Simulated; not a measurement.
# PrP, PBE with spin-orbit coupling: a self-consistent calculation at fixed positions

Program: an electronic-structure code (development build), plane waves with its own PAW datasets. The cell matches entry 1538136 of the Crystallography Open Database, at 0.973 times its volume per atom.

## Input

Lengths are in Å, energies in eV and positions fractional. Keys for the starting density, mixing and convergence are left out.

```yaml
crystal:
  lattice:
    - [0.0, 2.913122, 2.913122]
    - [2.913122, 0.0, 2.913122]
    - [2.913122, 2.913122, 0.0]
  atoms:
    - { symbol: Pr, position: [0.0, 0.0, 0.0], spin: 2, spin_axis: [0.70711, 0.70711, 0.0] }
    - { symbol: P, position: [0.5, 0.5, 0.5] }
kpoints:
  mp_grid: { grid: [5, 5, 5], shift: [0.0, 0.0, 0.0] }
magnetization:
  noncollinear: true
  spin_orbit: true
scf:
  occupations: { method: fermi_dirac }
hamiltonian:
  pseudopotentials: { kind: paw_fr }
  xc: pbe
basis:
  ecutwfc: 420
```

## Result

- Free energy: -7699.8705 eV per cell, -3849.9352 eV per atom (its zero depends on the PAW datasets)
- Energy extrapolated to zero smearing: -7699.7784 eV per cell
- Valence electrons: 18
- k-points at the start of the run: 125 (the crystal's symmetry wasn't imposed)
- Spin: spinor wavefunctions
- Total spin moment of the cell: about (1.2, 1.2, 0.0) μB

Electrons near each atom are the smooth valence density's integral over a sphere (radii in Å: Pr 1.40, P 1.39). The spheres may overlap, only waves up to 11 Å⁻¹ are summed, and the values aren't ionic charges. The spin moments are the program's own, under a smooth weight round each atom that overlaps its neighbours', so an atom can show some of a neighbour's spin and they needn't add up to the total.

| Atom | Electrons | Spin moment (x, y, z), μB |
|---|---|---|
| Pr 1 | 10.41 | 1.15, 1.15, 0.00 |
| P 2 | 4.59 | -0.04, -0.04, 0.00 |

Long-wave Fourier components of the smooth valence density, as its integral over the cell times exp(-iG·r), in electrons:

| h k l | d, Å | Re | Im |
|---|---|---|---|
| 0 0 1 | 3.364 | 4.18 | 0.00 |
| 0 1 0 | 3.364 | 4.17 | 0.00 |
| 1 0 0 | 3.364 | 4.18 | 0.00 |
| 1 1 1 | 3.364 | 4.18 | 0.00 |
| 0 1 1 | 2.913 | 7.07 | 0.00 |
| 1 0 1 | 2.913 | 7.07 | 0.00 |
| 1 1 0 | 2.913 | 7.07 | 0.00 |
| 0 1 -1 | 2.060 | 3.01 | 0.00 |
| 1 0 -1 | 2.060 | 3.02 | 0.00 |
| 1 1 2 | 2.060 | 3.01 | 0.00 |
| 1 -1 0 | 2.060 | 3.01 | 0.00 |
| 1 2 1 | 2.060 | 3.01 | 0.00 |
| 2 1 1 | 2.060 | 3.02 | 0.00 |
| 0 1 2 | 1.757 | 1.56 | 0.00 |

A later search on this cell and these settings reached a state 1.3 meV per atom lower, so the state above isn't the ground state. An open f shell has many self-consistent states, and a run often ends in a higher one.
